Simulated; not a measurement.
# F6MgPd, r2SCAN with spin-orbit coupling: a self-consistent calculation at fixed positions

Program: an electronic-structure code (development build), plane waves with its own PAW datasets. The cell is strained, with displaced atoms. It was generated, and needn't be a real material.

## Input

Lengths are in Å, energies in eV and positions fractional. Keys for the starting density, mixing and convergence are left out.

```yaml
crystal:
  lattice:
    - [2.639341, 4.338736, 0.011429]
    - [-2.575404, 4.301822, 0.111339]
    - [-0.111459, -2.816233, 4.438873]
  atoms:
    - { symbol: F, position: [0.239421, 0.622527, 0.765566] }
    - { symbol: F, position: [0.902994, 0.239497, 0.767555] }
    - { symbol: F, position: [0.628641, 0.902653, 0.770034] }
    - { symbol: F, position: [0.755445, 0.38034, 0.221313] }
    - { symbol: F, position: [0.098325, 0.753058, 0.226016] }
    - { symbol: F, position: [0.370248, 0.078982, 0.222487] }
    - { symbol: Mg, position: [0.503389, 0.497267, 0.503535] }
    - { symbol: Pd, position: [0.004892, 0.998674, 0.997935], spin: 1, spin_axis: [-0.0212, -0.5356, 0.8442] }
kpoints:
  mp_grid: { grid: [4, 4, 4], shift: [0.0, 0.5, 0.5] }
magnetization:
  noncollinear: true
  spin_orbit: true
scf:
  occupations: { method: fermi_dirac }
hamiltonian:
  pseudopotentials: { kind: paw_fr }
  xc: r2scan
basis:
  ecutwfc: 500
```

## Result

- Free energy: -13763.8513 eV per cell, -1720.4814 eV per atom (its zero depends on the PAW datasets)
- Energy extrapolated to zero smearing: -13763.8512 eV per cell
- Valence electrons: 70
- k-points at the start of the run: 64
- Spin: spinor wavefunctions, with every site's spin moment under 0.01 μB

Electrons near each atom are the smooth valence density's integral over a sphere (radii in Å: F 0.96, Mg 1.40, Pd 1.40). The spheres may overlap, only waves up to 11 Å⁻¹ are summed, and the values aren't ionic charges.

| Atom | Electrons |
|---|---|
| F 1 | 6.72 |
| F 2 | 6.81 |
| F 3 | 6.76 |
| F 4 | 6.70 |
| F 5 | 6.78 |
| F 6 | 6.79 |
| Mg 7 | 9.14 |
| Pd 8 | 18.60 |

Long-wave Fourier components of the smooth valence density, as the integral over the cell of the density times exp(-iG·r), in electrons:

| h k l | d, Å | Re | Im |
|---|---|---|---|
| 0 0 1 | 4.476 | 11.4 | 0.53 |
| 0 1 0 | 4.271 | 7.99 | 0.71 |
| 1 0 0 | 4.236 | 8.12 | -0.30 |
| 1 1 -1 | 4.077 | 8.72 | -0.89 |
| 1 0 -1 | 3.767 | 24.3 | -0.59 |
| 1 1 0 | 3.681 | 23.9 | -0.84 |
| 0 1 -1 | 3.619 | 23.1 | 0.10 |
| 0 1 1 | 2.741 | 15.3 | 0.03 |
| 1 0 1 | 2.665 | 13.9 | -0.20 |
| 1 1 -2 | 2.614 | 14.5 | 0.41 |
| 1 -1 0 | 2.606 | 1.92 | -0.56 |
| 2 1 -1 | 2.537 | 1.93 | -0.91 |
| 1 2 -1 | 2.504 | 2.52 | -0.49 |
| 1 0 -2 | 2.325 | 1.75 | -0.55 |

This state isn't known to be the ground state.
